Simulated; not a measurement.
# Sr2MoFeCl6, a composed functional: a self-consistent calculation at fixed positions

Program: an electronic-structure code (development build), plane waves with its own PAW datasets. The cell is a known structure type with other elements put in, then strained and with its atoms displaced. It was generated, and needn't be a real material.

## Input

Lengths are in Å, energies in eV and positions fractional. Keys for the starting density, mixing and convergence are left out.

```yaml
crystal:
  lattice:
    - [-0.017182, 6.56809, 0.080268]
    - [6.999422, -0.017182, -0.031832]
    - [3.513704, 3.218505, -4.907699]
  atoms:
    - { symbol: Sr, position: [0.750983, 0.226355, 0.507739] }
    - { symbol: Sr, position: [0.252215, 0.755328, 0.505737] }
    - { symbol: Mo, position: [0.498801, 0.518922, 0.988178] }
    - { symbol: Fe, position: [0.996939, 0.001918, 0.022919] }
    - { symbol: Cl, position: [0.224005, 0.238075, 0.517913] }
    - { symbol: Cl, position: [0.795187, 0.774654, 0.476365] }
    - { symbol: Cl, position: [0.251245, 0.249856, 0.001169] }
    - { symbol: Cl, position: [0.221155, 0.752516, 0.027977] }
    - { symbol: Cl, position: [0.79407, 0.747712, 0.973156] }
    - { symbol: Cl, position: [0.714731, 0.227355, 0.03871] }
kpoints:
  mp_grid: { grid: [2, 2, 2], shift: [0, 0, 0] }
magnetization:
  spin_polarized: false
scf:
  occupations: { method: fermi_dirac, width: 0.0232 }
hamiltonian:
  pseudopotentials: { kind: paw }
  xc:
    exchange: pbe
    correlation: pbe
    exx: { coeff: 0.443, omega: 0.25 }
basis:
  ecutwfc: 420
```

## Result

The hybrid ran on the mesh above. Its free energy and density were then corrected to a 3×3×4 mesh, by adding the change that a PBE run showed between the two meshes.

- Free energy: -23028.8477 eV per cell, -2302.8848 eV per atom (its zero depends on the PAW datasets)
- Valence electrons: 92
- k-points at the start of the run: 8
- Spin: not polarised

Electrons near each atom are the smooth valence density's integral over a sphere (radii in Å: Sr 1.40, Mo 1.40, Fe 1.40, Cl 1.28). The spheres may overlap, only waves up to 11 Å⁻¹ are summed, and the values aren't ionic charges.

| Atom | Electrons |
|---|---|
| Sr 1 | 7.84 |
| Sr 2 | 7.86 |
| Mo 3 | 12.90 |
| Fe 4 | 15.60 |
| Cl 5 | 6.31 |
| Cl 6 | 6.39 |
| Cl 7 | 6.39 |
| Cl 8 | 6.39 |
| Cl 9 | 6.36 |
| Cl 10 | 6.34 |

Long-wave Fourier components of the smooth valence density, as its integral over the cell times exp(-iG·r), in electrons:

| h k l | d, Å | Re | Im |
|---|---|---|---|
| 0 1 1 | 5.732 | 0.55 | -1.90 |
| 0 1 0 | 5.684 | 6.13 | 1.42 |
| 1 0 0 | 5.527 | 6.34 | -0.29 |
| 1 0 1 | 5.407 | 1.99 | -2.72 |
| 0 0 1 | 4.931 | 21.9 | -2.16 |
| 1 -1 0 | 4.801 | 21.9 | -0.56 |
| 1 1 1 | 4.777 | 21.6 | -2.04 |
| 0 2 1 | 3.500 | 23.2 | -3.48 |
| 1 -1 -1 | 3.481 | 23.6 | -2.20 |
| 1 1 0 | 3.450 | 23.5 | 3.73 |
| 1 1 2 | 3.412 | 22.4 | -4.43 |
| 1 -1 1 | 3.400 | 22.7 | -0.66 |
| 2 0 1 | 3.283 | 22.4 | -1.84 |
| 0 1 2 | 2.986 | 1.54 | -3.92 |

This state isn't known to be the ground state.
